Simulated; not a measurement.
# Ag2La2As4, r2SCAN: a self-consistent calculation at fixed positions

Program: an electronic-structure code (development build), plane waves with its own PAW datasets. The cell is a known structure type with other elements put in, at an estimated volume. It was generated, and needn't be a real material.

## Input

Lengths are in Å, energies in eV and positions fractional. Keys for the starting density, mixing and convergence are left out.

```yaml
crystal:
  lattice:
    - [4.194944, 0.0, 0.0]
    - [0.0, 4.194944, 0.0]
    - [0.0, 0.0, 10.381018]
  atoms:
    - { symbol: Ag, position: [0.75, 0.25, 0.0] }
    - { symbol: Ag, position: [0.25, 0.75, 0.0] }
    - { symbol: La, position: [0.25, 0.25, 0.7651] }
    - { symbol: La, position: [0.75, 0.75, 0.2349] }
    - { symbol: As, position: [0.25, 0.25, 0.322] }
    - { symbol: As, position: [0.75, 0.75, 0.678] }
    - { symbol: As, position: [0.75, 0.25, 0.5] }
    - { symbol: As, position: [0.25, 0.75, 0.5] }
kpoints:
  mp_grid: { grid: [4, 4, 2], shift: [0.0, 0.0, 0.0] }
magnetization:
  spin_polarized: false
scf:
  occupations: { method: fermi_dirac }
  lower_state_search: "off"
hamiltonian:
  pseudopotentials: { kind: paw }
  xc: r2scan
basis:
  ecutwfc: 500
```

## Result

- Free energy: -47197.4631 eV per cell, -5899.6829 eV per atom (its zero depends on the PAW datasets)
- Energy extrapolated to zero smearing: -47197.3940 eV per cell
- Valence electrons: 120
- k-points at the start of the run: 12
- Spin: not polarised

Electrons near each atom are the smooth valence density's integral over a sphere (radii in Å: Ag 1.40, La 1.40, As 1.40). The spheres may overlap, only waves up to 11 Å⁻¹ are summed, and the values aren't ionic charges.

| Atom | Electrons |
|---|---|
| Ag 1 | 18.06 |
| Ag 2 | 18.06 |
| La 3 | 8.21 |
| La 4 | 8.21 |
| As 5 | 14.12 |
| As 6 | 14.12 |
| As 7 | 13.92 |
| As 8 | 13.92 |

Long-wave Fourier components of the smooth valence density, as its integral over the cell times exp(-iG·r), in electrons:

| h k l | d, Å | Re | Im |
|---|---|---|---|
| 0 0 1 | 10.381 | -2.92 | 0.00 |
| 0 0 2 | 5.191 | 27.8 | 0.00 |
| 0 1 1 | 3.889 | -9.65 | 0.00 |
| 0 1 -1 | 3.889 | 9.65 | 0.00 |
| 1 0 1 | 3.889 | -9.65 | 0.00 |
| 1 0 -1 | 3.889 | 9.65 | 0.00 |
| 0 0 3 | 3.460 | 24.8 | 0.00 |
| 0 1 2 | 3.263 | 18.3 | 0.00 |
| 0 1 -2 | 3.263 | -18.3 | 0.00 |
| 1 0 2 | 3.263 | 18.3 | 0.00 |
| 1 0 -2 | 3.263 | -18.3 | 0.00 |
| 1 1 0 | 2.966 | 17.2 | 0.00 |
| 1 -1 0 | 2.966 | -17.2 | 0.00 |
| 1 1 1 | 2.852 | 12.7 | 0.00 |

This state isn't known to be the ground state.
